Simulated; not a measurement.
# Ru2O4, r2SCAN: a self-consistent calculation at fixed positions

Program: an electronic-structure code (development build), plane waves with its own PAW datasets. The cell is a known structure type with other elements put in, at an estimated volume. It was generated, and needn't be a real material.

## Input

Lengths are in Å, energies in eV and positions fractional. Keys for the starting density, mixing and convergence are left out.

```yaml
crystal:
  lattice:
    - [4.5417251, 0.0, 0.0]
    - [0.0, 4.5417251, 0.0]
    - [0.0, 0.0, 2.98551061]
  atoms:
    - { symbol: Ru, position: [0.0, 0.0, 0.0], spin: 2.0 }
    - { symbol: Ru, position: [0.5, 0.5, 0.5], spin: 2.0 }
    - { symbol: O, position: [0.304, 0.304, 0.0] }
    - { symbol: O, position: [0.696, 0.696, 0.0] }
    - { symbol: O, position: [0.804, 0.196, 0.5] }
    - { symbol: O, position: [0.196, 0.804, 0.5] }
kpoints:
  mp_grid: { grid: [4, 4, 6], shift: [0.5, 0.5, 0.0] }
magnetization:
  spin_polarized: true
scf:
  occupations: { method: fermi_dirac, width: 0.0826 }
hamiltonian:
  pseudopotentials: { kind: paw }
  xc: r2scan
basis:
  ecutwfc: 500
```

## Result

- Free energy: -14052.3806 eV per cell, -2342.0634 eV per atom (its zero depends on the PAW datasets)
- Energy extrapolated to zero smearing: -14052.3405 eV per cell
- Valence electrons: 56
- k-points at the start of the run: 48 (the crystal's symmetry wasn't imposed)
- Spin: collinear
- Total spin moment of the cell: about 0.0 μB

Electrons near each atom are the smooth valence density's integral over a sphere (radii in Å: Ru 1.40, O 0.95). The spheres may overlap, only waves up to 11 Å⁻¹ are summed, and the values aren't ionic charges. The spin moments are the program's own, from other spheres that don't overlap.

| Atom | Electrons | Spin moment, μB |
|---|---|---|
| Ru 1 | 15.95 | 0.73 |
| Ru 2 | 15.95 | -0.73 |
| O 3 | 5.81 | -0.05 |
| O 4 | 5.81 | -0.05 |
| O 5 | 5.81 | 0.05 |
| O 6 | 5.81 | 0.05 |

Long-wave Fourier components of the smooth valence density, as its integral over the cell times exp(-iG·r), in electrons:

| h k l | d, Å | Re | Im |
|---|---|---|---|
| 1 1 0 | 3.212 | 22.0 | 0.00 |
| 1 -1 0 | 3.212 | 22.0 | 0.00 |
| 0 1 1 | 2.495 | 10.6 | 0.00 |
| 0 1 -1 | 2.495 | 10.6 | 0.00 |
| 1 0 1 | 2.495 | 10.6 | 0.00 |
| 1 0 -1 | 2.495 | 10.6 | 0.00 |
| 0 2 0 | 2.271 | 3.12 | 0.00 |
| 2 0 0 | 2.271 | 3.12 | 0.00 |
| 1 1 1 | 2.187 | -11.9 | 0.00 |
| 1 1 -1 | 2.187 | -11.9 | 0.00 |
| 1 -1 1 | 2.187 | 11.9 | 0.00 |
| 1 -1 -1 | 2.187 | 11.9 | 0.00 |
| 1 2 0 | 2.031 | 7.39 | 0.00 |
| 1 -2 0 | 2.031 | -7.39 | 0.00 |

This state isn't known to be the ground state.
